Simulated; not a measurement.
# Pd4Nb2, PBE +U with spin-orbit coupling: a self-consistent calculation at fixed positions

Program: an electronic-structure code (development build), plane waves with its own PAW datasets. The cell is a known structure type with other elements put in, then strained and with its atoms displaced. It was generated, and needn't be a real material.

## Input

Lengths are in Å, energies in eV and positions fractional. Keys for the starting density, mixing and convergence are left out.

```yaml
crystal:
  lattice:
    - [0.002039, 3.575941, 3.580662]
    - [3.579292, 0.00379, 3.578912]
    - [3.585677, 3.580576, -0.002596]
  atoms:
    - { symbol: Pd, position: [0.627471, 0.547641, 0.692458] }
    - { symbol: Pd, position: [0.132402, 0.630805, 0.605304] }
    - { symbol: Pd, position: [0.598722, 0.580475, 0.147242] }
    - { symbol: Pd, position: [0.637411, 0.097847, 0.610953] }
    - { symbol: Nb, position: [0.014891, 0.984206, 0.007573] }
    - { symbol: Nb, position: [0.260201, 0.237015, 0.215935] }
kpoints:
  mp_grid: { grid: [4, 4, 4], shift: [0.5, 0.0, 0.5] }
magnetization:
  noncollinear: true
  spin_orbit: true
scf:
  occupations: { method: fermi_dirac, width: 0.0238 }
hamiltonian:
  pseudopotentials: { kind: paw_fr }
  xc: pbe
  hubbard:
    projectors: all-electron-ortho-atomic
    sites: [{ species: Nb, l: d, u_eff: 2.81 }]
basis:
  ecutwfc: 420
```

## Result

- Free energy: -36998.0775 eV per cell, -6166.3462 eV per atom (its zero depends on the PAW datasets)
- Energy extrapolated to zero smearing: -36998.0721 eV per cell
- Valence electrons: 98
- k-points at the start of the run: 32
- Spin: spinor wavefunctions, with every site's spin moment under 0.01 μB

Electrons near each atom are the smooth valence density's integral over a sphere (radii in Å: Pd 1.40, Nb 1.40). The spheres may overlap, only waves up to 11 Å⁻¹ are summed, and the values aren't ionic charges.

| Atom | Electrons |
|---|---|
| Pd 1 | 17.84 |
| Pd 2 | 17.80 |
| Pd 3 | 17.91 |
| Pd 4 | 17.79 |
| Nb 5 | 11.22 |
| Nb 6 | 11.24 |

Eigenvalues of the Hubbard occupation matrices (spin and orbital together):

- Nb 5 4d: 0.33 0.33 0.38 0.38 0.44 0.44 0.51 0.51 0.59 0.59
- Nb 6 4d: 0.32 0.32 0.38 0.38 0.41 0.41 0.53 0.53 0.62 0.62

Long-wave Fourier components of the smooth valence density, as its integral over the cell times exp(-iG·r), in electrons:

| h k l | d, Å | Re | Im |
|---|---|---|---|
| 0 0 1 | 4.139 | -7.60 | 10.5 |
| 1 1 1 | 4.135 | -7.76 | -15.8 |
| 1 0 0 | 4.131 | -12.7 | 8.86 |
| 0 1 0 | 4.129 | -14.3 | 5.15 |
| 0 1 1 | 3.582 | -2.90 | -2.45 |
| 1 1 0 | 3.581 | 11.5 | 2.51 |
| 1 0 1 | 3.576 | -6.78 | -1.15 |
| 1 0 -1 | 2.534 | 10.3 | -0.76 |
| 1 1 2 | 2.534 | 10.6 | 8.17 |
| 0 1 -1 | 2.531 | 7.66 | 1.45 |
| 1 2 1 | 2.531 | 10.8 | -1.03 |
| 2 1 1 | 2.530 | 9.49 | 5.42 |
| 1 -1 0 | 2.528 | 9.70 | -5.19 |
| 0 1 2 | 2.162 | 16.5 | 12.3 |

A later search on this cell and these settings reached a state 42 meV per atom lower, so the state above isn't the ground state.
